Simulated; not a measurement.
# S4SnCu2Hg, PBE: a self-consistent calculation at fixed positions

Program: an electronic-structure code (development build), plane waves with its own PAW datasets. The cell is a crystal's, with a point defect. It was generated, and needn't be a real material.

## Input

Lengths are in Å, energies in eV and positions fractional. Keys for the starting density, mixing and convergence are left out.

```yaml
crystal:
  lattice:
    - [0.058664, 5.393144, 0.117357]
    - [5.745379, 0.058664, -0.106113]
    - [3.005286, 2.611697, -5.222497]
  atoms:
    - { symbol: S, position: [0.015159, 0.993445, 0.01144] }
    - { symbol: Sn, position: [0.445846, 0.454485, 0.998357] }
    - { symbol: Cu, position: [0.257985, 0.769513, 0.5195] }
    - { symbol: Cu, position: [0.790598, 0.194919, 0.527411] }
    - { symbol: S, position: [0.62813, 0.657583, 0.278136] }
    - { symbol: S, position: [0.349932, 0.885668, 0.72285] }
    - { symbol: S, position: [0.118658, 0.146735, 0.274217] }
    - { symbol: Hg, position: [0.882906, 0.404804, 0.722561] }
kpoints:
  mp_grid: { grid: [4, 4, 4], shift: [0.5, 0.5, 0.5] }
magnetization:
  spin_polarized: false
scf:
  occupations: { method: fermi_dirac }
  lower_state_search: "off"
hamiltonian:
  pseudopotentials: { kind: paw }
  xc: pbe
basis:
  ecutwfc: 420
```

## Result

- Free energy: -36691.4277 eV per cell, -4586.4285 eV per atom (its zero depends on the PAW datasets)
- Energy extrapolated to zero smearing: -36691.3758 eV per cell
- Valence electrons: 96
- k-points at the start of the run: 32
- Spin: not polarised

Electrons near each atom are the smooth valence density's integral over a sphere (radii in Å: S 1.32, Sn 1.40, Cu 1.40, Hg 1.40). The spheres may overlap, only waves up to 11 Å⁻¹ are summed, and the values aren't ionic charges.

| Atom | Electrons |
|---|---|
| S 1 | 5.25 |
| Sn 2 | 12.74 |
| Cu 3 | 19.19 |
| Cu 4 | 18.87 |
| S 5 | 5.19 |
| S 6 | 5.65 |
| S 7 | 5.96 |
| Hg 8 | 18.91 |

Long-wave Fourier components of the smooth valence density, as its integral over the cell times exp(-iG·r), in electrons:

| h k l | d, Å | Re | Im |
|---|---|---|---|
| 0 0 1 | 5.221 | -23.4 | 16.9 |
| 0 1 1 | 5.116 | -4.99 | -12.7 |
| 0 1 0 | 4.950 | -8.57 | -8.26 |
| 1 0 0 | 4.877 | 7.24 | 3.12 |
| 1 0 1 | 4.705 | -18.9 | 4.70 |
| 1 1 1 | 3.974 | -8.32 | 13.8 |
| 1 -1 0 | 3.886 | -27.0 | 6.39 |
| 1 -1 -1 | 3.208 | 38.0 | 18.3 |
| 1 1 0 | 3.171 | 35.4 | -17.7 |
| 1 1 2 | 3.154 | 37.4 | 15.2 |
| 1 -1 1 | 3.034 | 40.7 | -30.7 |
| 0 1 2 | 3.029 | 5.89 | 4.08 |
| 1 0 -1 | 2.985 | -2.55 | -11.2 |
| 0 1 -1 | 2.926 | -16.0 | 5.41 |

This state isn't known to be the ground state.
